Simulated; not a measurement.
# SC2N2O2BH7, PBE: a self-consistent calculation at fixed positions

Program: an electronic-structure code (development build), plane waves with its own PAW datasets. The system is an isolated atom, molecule or cluster in a periodic box.

## Input

Lengths are in Å, energies in eV and positions fractional. Keys for the starting density, mixing and convergence are left out.

```yaml
crystal:
  lattice:
    - [16.664568, 0.0, 0.0]
    - [0.0, 15.981362, 0.0]
    - [0.0, 0.0, 17.436941]
  atoms:
    - { symbol: S, position: [0.460951169, 0.465775107, 0.364157898] }
    - { symbol: C, position: [0.485447169, 0.437624672, 0.461007367] }
    - { symbol: C, position: [0.567994221, 0.47255135, 0.475947343] }
    - { symbol: "N", position: [0.583418899, 0.562861483, 0.473816597] }
    - { symbol: O, position: [0.532109693, 0.599649107, 0.527404297] }
    - { symbol: B, position: [0.560071058, 0.594605055, 0.606765074] }
    - { symbol: O, position: [0.627545543, 0.421177485, 0.484496393] }
    - { symbol: "N", position: [0.40046804, 0.556312455, 0.383871761] }
    - { symbol: H, position: [0.48182889, 0.373798741, 0.46210176] }
    - { symbol: H, position: [0.444195788, 0.464770326, 0.498354274] }
    - { symbol: H, position: [0.641526076, 0.573139454, 0.497083424] }
    - { symbol: H, position: [0.616389506, 0.553055463, 0.617975056] }
    - { symbol: H, position: [0.526899715, 0.626201259, 0.657404767] }
    - { symbol: H, position: [0.358473924, 0.561308916, 0.342595233] }
    - { symbol: H, position: [0.435287795, 0.607308675, 0.380659104] }
kpoints:
  mp_grid: { grid: [1, 1, 1], shift: [0.0, 0.0, 0.0] }
magnetization:
  spin_polarized: false
scf:
  occupations: { method: fermi_dirac }
  lower_state_search: "off"
hamiltonian:
  pseudopotentials: { kind: paw }
  xc: pbe
basis:
  ecutwfc: 420
```

## Result

- Free energy: -3570.6273 eV per cell, -238.0418 eV per atom (its zero depends on the PAW datasets)
- Energy extrapolated to zero smearing: -3570.6273 eV per cell
- Valence electrons: 46
- k-points at the start of the run: 1
- Spin: not polarised

Electrons near each atom are the smooth valence density's integral over a sphere (radii in Å: S 1.32, C 1.06, N 1.02, O 0.95, B 1.15, H 0.66). The spheres may overlap, only waves up to 11 Å⁻¹ are summed, and the values aren't ionic charges.

| Atom | Electrons |
|---|---|
| S 1 | 5.68 |
| C 2 | 4.72 |
| C 3 | 4.88 |
| N 4 | 5.47 |
| O 5 | 5.89 |
| B 6 | 3.63 |
| O 7 | 5.79 |
| N 8 | 5.32 |
| H 9 | 0.96 |
| H 10 | 0.93 |
| H 11 | 0.89 |
| H 12 | 0.82 |
| H 13 | 0.82 |
| H 14 | 0.98 |
| H 15 | 0.99 |

Long-wave Fourier components of the smooth valence density, as its integral over the cell times exp(-iG·r), in electrons:

| h k l | d, Å | Re | Im |
|---|---|---|---|
| 0 0 1 | 17.437 | -39.6 | -8.09 |
| 1 0 0 | 16.665 | -39.8 | 6.04 |
| 0 1 0 | 15.981 | -40.6 | 3.85 |
| 1 0 1 | 12.047 | 30.0 | -0.19 |
| 1 0 -1 | 12.047 | 38.4 | -13.8 |
| 0 1 1 | 11.782 | 32.9 | 5.13 |
| 0 1 -1 | 11.782 | 37.0 | -10.7 |
| 1 1 0 | 11.534 | 35.5 | -8.75 |
| 1 -1 0 | 11.534 | 34.6 | -1.37 |
| 1 1 1 | 9.620 | -24.6 | 0.60 |
| 1 1 -1 | 9.620 | -36.4 | 17.0 |
| 1 -1 1 | 9.620 | -28.0 | -2.06 |
| 1 -1 -1 | 9.620 | -31.3 | 8.44 |
| 0 0 2 | 8.719 | 25.0 | 11.6 |

This state isn't known to be the ground state.
